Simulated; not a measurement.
# YS6, a composed functional: a self-consistent calculation at fixed positions

Program: an electronic-structure code (development build), plane waves with its own PAW datasets. The cell is a known structure type with other elements put in, then strained and with its atoms displaced. It was generated, and needn't be a real material.

## Input

Lengths are in Å, energies in eV and positions fractional. Keys for the starting density, mixing and convergence are left out.

```yaml
crystal:
  lattice:
    - [5.177003, -0.028262, -0.065327]
    - [-0.028262, 5.287897, 0.038099]
    - [-0.065327, 0.038099, 5.247746]
  atoms:
    - { symbol: "Y", position: [0.975826, 0.017201, 0.976841] }
    - { symbol: S, position: [0.517632, 0.518697, 0.202894] }
    - { symbol: S, position: [0.496577, 0.525155, 0.768692] }
    - { symbol: S, position: [0.23507, 0.506012, 0.47183] }
    - { symbol: S, position: [0.798351, 0.481609, 0.480038] }
    - { symbol: S, position: [0.480082, 0.200852, 0.535375] }
    - { symbol: S, position: [0.515052, 0.785692, 0.486694] }
kpoints:
  mp_grid: { grid: [4, 4, 4], shift: [0.5, 0.5, 0.5] }
magnetization:
  spin_polarized: false
scf:
  occupations: { method: fermi_dirac, width: 0.033 }
  lower_state_search: "off"
hamiltonian:
  pseudopotentials: { kind: paw }
  xc:
    exchange: { pbe: { weight: 1.0, kappa: 0.615, mu: 0.1732 } }
    correlation: { pbe: { weight: 1.0, beta: 0.0618 } }
basis:
  ecutwfc: 420
```

## Result

- Free energy: -9158.7418 eV per cell, -1308.3917 eV per atom (its zero depends on the PAW datasets)
- Energy extrapolated to zero smearing: -9158.7305 eV per cell
- Valence electrons: 47
- k-points at the start of the run: 32
- Spin: not polarised

Electrons near each atom are the smooth valence density's integral over a sphere (radii in Å: Y 1.40, S 1.32). The spheres may overlap, only waves up to 11 Å⁻¹ are summed, and the values aren't ionic charges.

| Atom | Electrons |
|---|---|
| Y 1 | 8.55 |
| S 2 | 6.14 |
| S 3 | 6.22 |
| S 4 | 6.34 |
| S 5 | 6.00 |
| S 6 | 5.93 |
| S 7 | 6.29 |

Long-wave Fourier components of the smooth valence density, as its integral over the cell times exp(-iG·r), in electrons:

| h k l | d, Å | Re | Im |
|---|---|---|---|
| 0 1 0 | 5.287 | -7.66 | 0.10 |
| 0 0 1 | 5.246 | -8.08 | 0.59 |
| 1 0 0 | 5.176 | -8.20 | 1.31 |
| 0 1 1 | 3.751 | 10.7 | 1.70 |
| 1 0 -1 | 3.731 | 9.82 | 1.14 |
| 1 -1 0 | 3.718 | 9.87 | 2.52 |
| 0 1 -1 | 3.698 | 8.74 | -2.37 |
| 1 1 0 | 3.679 | 9.49 | -1.04 |
| 1 0 1 | 3.639 | 10.1 | 1.33 |
| 1 -1 -1 | 3.074 | 8.03 | 0.26 |
| 1 1 -1 | 3.023 | 9.45 | -0.62 |
| 1 1 1 | 3.001 | 7.70 | 0.93 |
| 1 -1 1 | 2.994 | 8.32 | 2.02 |
| 0 2 0 | 2.644 | 8.59 | -2.14 |

This state isn't known to be the ground state.
